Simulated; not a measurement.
# U2N2, r2SCAN: a self-consistent calculation at fixed positions

Program: an electronic-structure code (development build), plane waves with its own PAW datasets. The cell matches entry 4124680 of the Crystallography Open Database, at 1.020 times its volume per atom.

## Input

Lengths are in Å, energies in eV and positions fractional. Keys for the starting density, mixing and convergence are left out.

```yaml
crystal:
  lattice:
    - [0.0, 2.4564972, 2.4564972]
    - [4.9129944, 0.0, 4.9129944]
    - [2.4564972, 2.4564972, 0.0]
  atoms:
    - { symbol: U, position: [0.5, 0.25, 0.5], spin: 2.0 }
    - { symbol: U, position: [0.5, 0.75, 0.5], spin: -2.0 }
    - { symbol: "N", position: [0.0, 0.0, 0.0] }
    - { symbol: "N", position: [0.0, 0.5, 0.0] }
kpoints:
  mp_grid: { grid: [6, 3, 6], shift: [0.0, 0.5, 0.0] }
magnetization:
  spin_polarized: true
scf:
  occupations: { method: gaussian, width: 0.1831 }
hamiltonian:
  pseudopotentials: { kind: paw }
  xc: r2scan
basis:
  ecutwfc: 500
```

## Result

- Free energy: -28973.8442 eV per cell, -7243.4610 eV per atom (its zero depends on the PAW datasets)
- Energy extrapolated to zero smearing: -28973.8277 eV per cell
- Valence electrons: 38
- k-points at the start of the run: 16
- Spin: collinear
- Total spin moment of the cell: about 0.0 μB

Electrons near each atom are the smooth valence density's integral over a sphere (radii in Å: U 1.40, N 1.02). The spheres may overlap, only waves up to 11 Å⁻¹ are summed, and the values aren't ionic charges. The spin moments are the program's own, from other spheres that don't overlap.

| Atom | Electrons | Spin moment, μB |
|---|---|---|
| U 1 | 11.02 | 1.47 |
| U 2 | 11.02 | -1.47 |
| N 3 | 4.95 | 0.00 |
| N 4 | 4.95 | 0.00 |

Long-wave Fourier components of the smooth valence density, as the integral over the cell of the density times exp(-iG·r), in electrons:

| h k l | d, Å | Re | Im |
|---|---|---|---|
| 0 0 1 | 2.837 | -3.24 | 0.00 |
| 0 2 0 | 2.837 | -3.36 | 0.00 |
| 1 0 0 | 2.837 | -3.24 | 0.00 |
| 1 2 1 | 2.837 | -3.24 | 0.00 |
| 0 2 1 | 2.457 | 12.9 | 0.00 |
| 1 0 1 | 2.457 | 12.9 | 0.00 |
| 1 2 0 | 2.457 | 12.9 | 0.00 |
| 0 2 -1 | 1.737 | 5.09 | 0.00 |
| 1 0 -1 | 1.737 | 5.09 | 0.00 |
| 1 2 2 | 1.737 | 5.09 | 0.00 |
| 1 4 1 | 1.737 | 5.09 | 0.00 |
| 1 -2 0 | 1.737 | 5.09 | 0.00 |
| 2 2 1 | 1.737 | 5.09 | 0.00 |
| 0 2 2 | 1.481 | 1.45 | 0.00 |

This state isn't known to be the ground state. An open f shell has many self-consistent states, and a run often ends in a higher one.
